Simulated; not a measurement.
# Ag2Er2Sn2, PBE: a self-consistent calculation at fixed positions

Program: an electronic-structure code (development build), plane waves with its own PAW datasets. The cell is a known structure type with other elements put in, at an estimated volume. It was generated, and needn't be a real material.

## Input

Lengths are in Å, energies in eV and positions fractional. Keys for the starting density, mixing and convergence are left out.

```yaml
crystal:
  lattice:
    - [3.36129438, 6.72258875, 3.36129438]
    - [3.36129438, 0.0, 3.36129438]
    - [-3.36129438, 0.0, 3.36129438]
  atoms:
    - { symbol: Ag, position: [0.0, 0.0, 0.0] }
    - { symbol: Ag, position: [0.5, 0.0, 0.5] }
    - { symbol: Er, position: [0.25, 0.25, 0.0] }
    - { symbol: Er, position: [0.75, 0.25, 0.5] }
    - { symbol: Sn, position: [0.0, 0.5, 0.5] }
    - { symbol: Sn, position: [0.5, 0.5, 0.0] }
kpoints:
  mp_grid: { grid: [3, 5, 4], shift: [0.5, 0.5, 0.5] }
magnetization:
  spin_polarized: true
scf:
  occupations: { method: fermi_dirac }
hamiltonian:
  pseudopotentials: { kind: paw }
  xc: pbe
basis:
  ecutwfc: 420
```

## Result

- Free energy: -51403.5669 eV per cell, -8567.2612 eV per atom (its zero depends on the PAW datasets)
- Energy extrapolated to zero smearing: -51403.4006 eV per cell
- Valence electrons: 110
- k-points at the start of the run: 30 (the crystal's symmetry wasn't imposed)
- Spin: collinear
- Total spin moment of the cell: about 5.4 μB

Electrons near each atom are the smooth valence density's integral over a sphere (radii in Å: Ag 1.40, Er 1.40, Sn 1.40). The spheres may overlap, only waves up to 11 Å⁻¹ are summed, and the values aren't ionic charges. The spin moments are the program's own, from other spheres that don't overlap.

| Atom | Electrons | Spin moment, μB |
|---|---|---|
| Ag 1 | 18.08 | 0.00 |
| Ag 2 | 18.08 | 0.00 |
| Er 3 | 20.08 | 2.61 |
| Er 4 | 20.08 | 2.61 |
| Sn 5 | 12.37 | 0.01 |
| Sn 6 | 12.37 | 0.01 |

Long-wave Fourier components of the smooth valence density, as the integral over the cell of the density times exp(-iG·r), in electrons:

| h k l | d, Å | Re | Im |
|---|---|---|---|
| 0 1 0 | 3.881 | 9.66 | -33.2 |
| 1 0 1 | 3.881 | 9.66 | -33.2 |
| 1 0 -1 | 3.881 | 9.66 | -33.2 |
| 2 1 0 | 3.881 | 9.66 | 33.2 |
| 1 1 1 | 3.361 | 14.1 | 0.00 |
| 1 1 -1 | 3.361 | 14.1 | 0.00 |
| 2 0 0 | 3.361 | 14.1 | 0.00 |
| 0 0 2 | 2.377 | 57.7 | 0.00 |
| 2 2 0 | 2.377 | 57.7 | 0.00 |
| 3 1 1 | 2.377 | 57.7 | 0.00 |
| 3 1 -1 | 2.377 | 57.7 | 0.00 |
| 1 -1 1 | 2.377 | 57.7 | 0.00 |
| 1 -1 -1 | 2.377 | 57.7 | 0.00 |
| 0 1 2 | 2.027 | 6.43 | -20.6 |

This state isn't known to be the ground state. An open f shell has many self-consistent states, and a run often ends in a higher one.
